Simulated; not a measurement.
# Co2Al4N8, a composed functional: a self-consistent calculation at fixed positions

Program: an electronic-structure code (development build), plane waves with its own PAW datasets. The cell is a known structure type with other elements put in, at an estimated volume. It was generated, and needn't be a real material.

## Input

Lengths are in Å, energies in eV and positions fractional. Keys for the starting density, mixing and convergence are left out.

```yaml
crystal:
  lattice:
    - [0.0, 4.07328251, 4.07328251]
    - [4.07328251, 0.0, 4.07328251]
    - [4.07328251, 4.07328251, 0.0]
  atoms:
    - { symbol: Co, position: [0.125, 0.125, 0.125] }
    - { symbol: Co, position: [0.875, 0.875, 0.875] }
    - { symbol: Al, position: [0.5, 0.5, 0.5] }
    - { symbol: Al, position: [0.0, 0.5, 0.5] }
    - { symbol: Al, position: [0.5, 0.5, 0.0] }
    - { symbol: Al, position: [0.5, 0.0, 0.5] }
    - { symbol: "N", position: [0.2642, 0.2642, 0.2642] }
    - { symbol: "N", position: [0.2926, 0.7358, 0.7358] }
    - { symbol: "N", position: [0.2642, 0.2642, 0.7074] }
    - { symbol: "N", position: [0.7358, 0.2926, 0.7358] }
    - { symbol: "N", position: [0.7074, 0.2642, 0.2642] }
    - { symbol: "N", position: [0.7358, 0.7358, 0.7358] }
    - { symbol: "N", position: [0.2642, 0.7074, 0.2642] }
    - { symbol: "N", position: [0.7358, 0.7358, 0.2926] }
kpoints:
  mp_grid: { grid: [4, 4, 4], shift: [0.0, 0.0, 0.0] }
magnetization:
  spin_polarized: false
scf:
  occupations: { method: fermi_dirac }
  lower_state_search: "off"
hamiltonian:
  pseudopotentials: { kind: paw }
  xc: { exchange: rpbe, correlation: pbe }
basis:
  ecutwfc: 420
```

## Result

- Free energy: -15505.9434 eV per cell, -1107.5674 eV per atom (its zero depends on the PAW datasets)
- Energy extrapolated to zero smearing: -15505.7601 eV per cell
- Valence electrons: 86
- k-points at the start of the run: 8
- Spin: not polarised

Electrons near each atom are the smooth valence density's integral over a sphere (radii in Å: Co 1.39, Al 1.40, N 1.02). The spheres may overlap, only waves up to 11 Å⁻¹ are summed, and the values aren't ionic charges.

| Atom | Electrons |
|---|---|
| Co 1 | 16.90 |
| Co 2 | 16.90 |
| Al 3 | 3.94 |
| Al 4 | 3.94 |
| Al 5 | 3.94 |
| Al 6 | 3.94 |
| N 7 | 4.94 |
| N 8 | 4.94 |
| N 9 | 4.94 |
| N 10 | 4.94 |
| N 11 | 4.94 |
| N 12 | 4.94 |
| N 13 | 4.94 |
| N 14 | 4.94 |

Long-wave Fourier components of the smooth valence density, as its integral over the cell times exp(-iG·r), in electrons:

| h k l | d, Å | Re | Im |
|---|---|---|---|
| 0 0 1 | 4.703 | 13.1 | 0.00 |
| 0 1 0 | 4.703 | 13.1 | 0.00 |
| 1 0 0 | 4.703 | 13.1 | 0.00 |
| 1 1 1 | 4.703 | -13.1 | 0.00 |
| 0 1 -1 | 2.880 | 25.0 | 0.00 |
| 1 0 -1 | 2.880 | 25.0 | 0.00 |
| 1 1 2 | 2.880 | -25.0 | 0.00 |
| 1 2 1 | 2.880 | -25.0 | 0.00 |
| 1 -1 0 | 2.880 | 25.0 | 0.00 |
| 2 1 1 | 2.880 | -25.0 | 0.00 |
| 0 1 2 | 2.456 | -15.0 | 0.00 |
| 0 2 1 | 2.456 | -15.0 | 0.00 |
| 1 0 2 | 2.456 | -15.0 | 0.00 |
| 1 1 -1 | 2.456 | 15.0 | 0.00 |

This state isn't known to be the ground state.
